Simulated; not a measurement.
# ErN, PBE: a self-consistent calculation at fixed positions

Program: an electronic-structure code (development build), plane waves with its own PAW datasets. The cell is a known structure type with other elements put in, then strained and with its atoms displaced. It was generated, and needn't be a real material.

## Input

Lengths are in Å, energies in eV and positions fractional. Keys for the starting density, mixing and convergence are left out.

```yaml
crystal:
  lattice:
    - [0.042858, 2.497937, 2.499834]
    - [2.520656, 0.044064, 2.498628]
    - [2.541327, 2.517402, 0.023393]
  atoms:
    - { symbol: Er, position: [0.995563, 0.009822, 0.022248] }
    - { symbol: "N", position: [0.498465, 0.508523, 0.485449] }
kpoints:
  mp_grid: { grid: [6, 6, 6], shift: [0.5, 0.5, 0.5] }
magnetization:
  spin_polarized: false
scf:
  occupations: { method: fermi_dirac }
  lower_state_search: "off"
hamiltonian:
  pseudopotentials: { kind: paw }
  xc: pbe
basis:
  ecutwfc: 420
```

## Result

- Free energy: -12472.5567 eV per cell, -6236.2784 eV per atom (its zero depends on the PAW datasets)
- Energy extrapolated to zero smearing: -12472.3103 eV per cell
- Valence electrons: 27
- k-points at the start of the run: 108
- Spin: not polarised

Electrons near each atom are the smooth valence density's integral over a sphere (radii in Å: Er 1.40, N 1.02). The spheres may overlap, only waves up to 11 Å⁻¹ are summed, and the values aren't ionic charges.

| Atom | Electrons |
|---|---|
| Er 1 | 20.03 |
| N 2 | 4.72 |

Long-wave Fourier components of the smooth valence density, as its integral over the cell times exp(-iG·r), in electrons:

| h k l | d, Å | Re | Im |
|---|---|---|---|
| 1 1 1 | 2.922 | 10.6 | -2.63 |
| 0 0 1 | 2.886 | 10.7 | -2.29 |
| 1 0 0 | 2.857 | 10.7 | 0.36 |
| 0 1 0 | 2.854 | 10.7 | -0.69 |
| 0 1 1 | 2.509 | 15.4 | -2.42 |
| 1 1 0 | 2.487 | 15.5 | -0.55 |
| 1 0 1 | 2.485 | 15.4 | -1.11 |
| 1 1 2 | 1.788 | 9.96 | -2.49 |
| 1 2 1 | 1.774 | 10.0 | -2.04 |
| 2 1 1 | 1.767 | 10.1 | -1.17 |
| 1 0 -1 | 1.759 | 10.0 | 1.31 |
| 0 1 -1 | 1.750 | 10.0 | 0.45 |
| 1 -1 0 | 1.744 | 9.96 | 0.86 |
| 1 2 2 | 1.526 | 5.39 | -2.61 |

This state isn't known to be the ground state.
